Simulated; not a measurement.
# Re, r2SCAN: a self-consistent calculation at fixed positions

Program: an electronic-structure code (development build), plane waves with its own PAW datasets. The system is an isolated atom, molecule or cluster in a periodic box.

## Input

Lengths are in Å, energies in eV and positions fractional. Keys for the starting density, mixing and convergence are left out.

```yaml
crystal:
  lattice:
    - [10.522815, 0.0, 0.0]
    - [0.0, 11.138723, 0.0]
    - [0.0, 0.0, 10.649284]
  atoms:
    - { symbol: Re, position: [0.5, 0.5, 0.5], spin: 5.0 }
kpoints:
  mp_grid: { grid: [1, 1, 1], shift: [0.0, 0.0, 0.0] }
magnetization:
  spin_polarized: true
scf:
  occupations: { method: gaussian, width: 0.0704 }
hamiltonian:
  pseudopotentials: { kind: paw }
  xc: r2scan
basis:
  ecutwfc: 500
```

## Result

- Free energy: -10873.2731 eV per cell, -10873.2731 eV per atom (its zero depends on the PAW datasets)
- Energy extrapolated to zero smearing: -10873.2731 eV per cell
- Valence electrons: 15
- k-points at the start of the run: 1
- Spin: collinear
- Total spin moment of the cell: about 5.0 μB

Electrons near each atom are the smooth valence density's integral over a sphere (radii in Å: Re 1.40). The spheres may overlap, only waves up to 11 Å⁻¹ are summed, and the values aren't ionic charges. The spin moments are the program's own, from other spheres that don't overlap.

| Atom | Electrons | Spin moment, μB |
|---|---|---|
| Re 1 | 12.92 | 5.00 |

Long-wave Fourier components of the smooth valence density, as its integral over the cell times exp(-iG·r), in electrons:

| h k l | d, Å | Re | Im |
|---|---|---|---|
| 0 1 0 | 11.139 | -14.2 | 0.00 |
| 0 0 1 | 10.649 | -14.1 | 0.00 |
| 1 0 0 | 10.523 | -14.1 | 0.00 |
| 0 1 1 | 7.697 | 13.4 | 0.00 |
| 0 1 -1 | 7.697 | 13.4 | 0.00 |
| 1 1 0 | 7.649 | 13.4 | 0.00 |
| 1 -1 0 | 7.649 | 13.4 | 0.00 |
| 1 0 1 | 7.485 | 13.3 | 0.00 |
| 1 0 -1 | 7.485 | 13.3 | 0.00 |
| 1 1 1 | 6.213 | -12.7 | 0.00 |
| 1 1 -1 | 6.213 | -12.7 | 0.00 |
| 1 -1 1 | 6.213 | -12.7 | 0.00 |
| 1 -1 -1 | 6.213 | -12.7 | 0.00 |
| 0 2 0 | 5.569 | 12.2 | 0.00 |

This state isn't known to be the ground state.
